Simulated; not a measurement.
# LiGaHSn, PBE: a self-consistent calculation at fixed positions

Program: an electronic-structure code (development build), plane waves with its own PAW datasets. The cell is a known structure type with other elements put in, then strained and with its atoms displaced. It was generated, and needn't be a real material.

## Input

Lengths are in Å, energies in eV and positions fractional. Keys for the starting density, mixing and convergence are left out.

```yaml
crystal:
  lattice:
    - [4.054316, -0.004659, -0.007451]
    - [-2.031192, 3.524809, 0.015504]
    - [-0.008659, 0.015805, 4.709207]
  atoms:
    - { symbol: Li, position: [0.006129, 0.967395, 0.044597] }
    - { symbol: Ga, position: [0.654634, 0.288253, 0.555836] }
    - { symbol: H, position: [0.66603, 0.294387, 0.92239] }
    - { symbol: Sn, position: [0.342404, 0.668003, 0.479876] }
kpoints:
  mp_grid: { grid: [5, 5, 4], shift: [0.5, 0.0, 0.0] }
magnetization:
  spin_polarized: false
scf:
  occupations: { method: fermi_dirac, width: 0.0669 }
  lower_state_search: "off"
hamiltonian:
  pseudopotentials: { kind: paw }
  xc: pbe
basis:
  ecutwfc: 420
```

## Result

- Free energy: -10026.2209 eV per cell, -2506.5552 eV per atom (its zero depends on the PAW datasets)
- Energy extrapolated to zero smearing: -10026.2112 eV per cell
- Valence electrons: 31
- k-points at the start of the run: 51
- Spin: not polarised

Electrons near each atom are the smooth valence density's integral over a sphere (radii in Å: Li 1.40, Ga 1.40, H 0.66, Sn 1.40). The spheres may overlap, only waves up to 11 Å⁻¹ are summed, and the values aren't ionic charges.

| Atom | Electrons |
|---|---|
| Li 1 | 2.40 |
| Ga 2 | 12.65 |
| H 3 | 0.62 |
| Sn 4 | 12.67 |

Long-wave Fourier components of the smooth valence density, as its integral over the cell times exp(-iG·r), in electrons:

| h k l | d, Å | Re | Im |
|---|---|---|---|
| 0 0 1 | 4.709 | -18.2 | 2.16 |
| 0 1 0 | 3.522 | -5.25 | -1.86 |
| 1 -1 0 | 3.517 | -9.50 | -0.12 |
| 1 0 0 | 3.510 | -9.07 | 0.98 |
| 0 1 1 | 2.830 | 11.4 | 0.33 |
| 1 -1 -1 | 2.827 | 7.03 | 0.77 |
| 1 0 1 | 2.815 | 6.61 | -1.80 |
| 1 0 -1 | 2.814 | 13.8 | 1.83 |
| 0 1 -1 | 2.812 | 3.00 | 1.95 |
| 1 -1 1 | 2.809 | 13.4 | -3.73 |
| 0 0 2 | 2.355 | 14.0 | -3.81 |
| 1 -2 0 | 2.034 | 13.1 | -4.34 |
| 1 1 0 | 2.030 | 13.6 | 2.45 |
| 2 -1 0 | 2.027 | 14.0 | -1.99 |

This state isn't known to be the ground state.
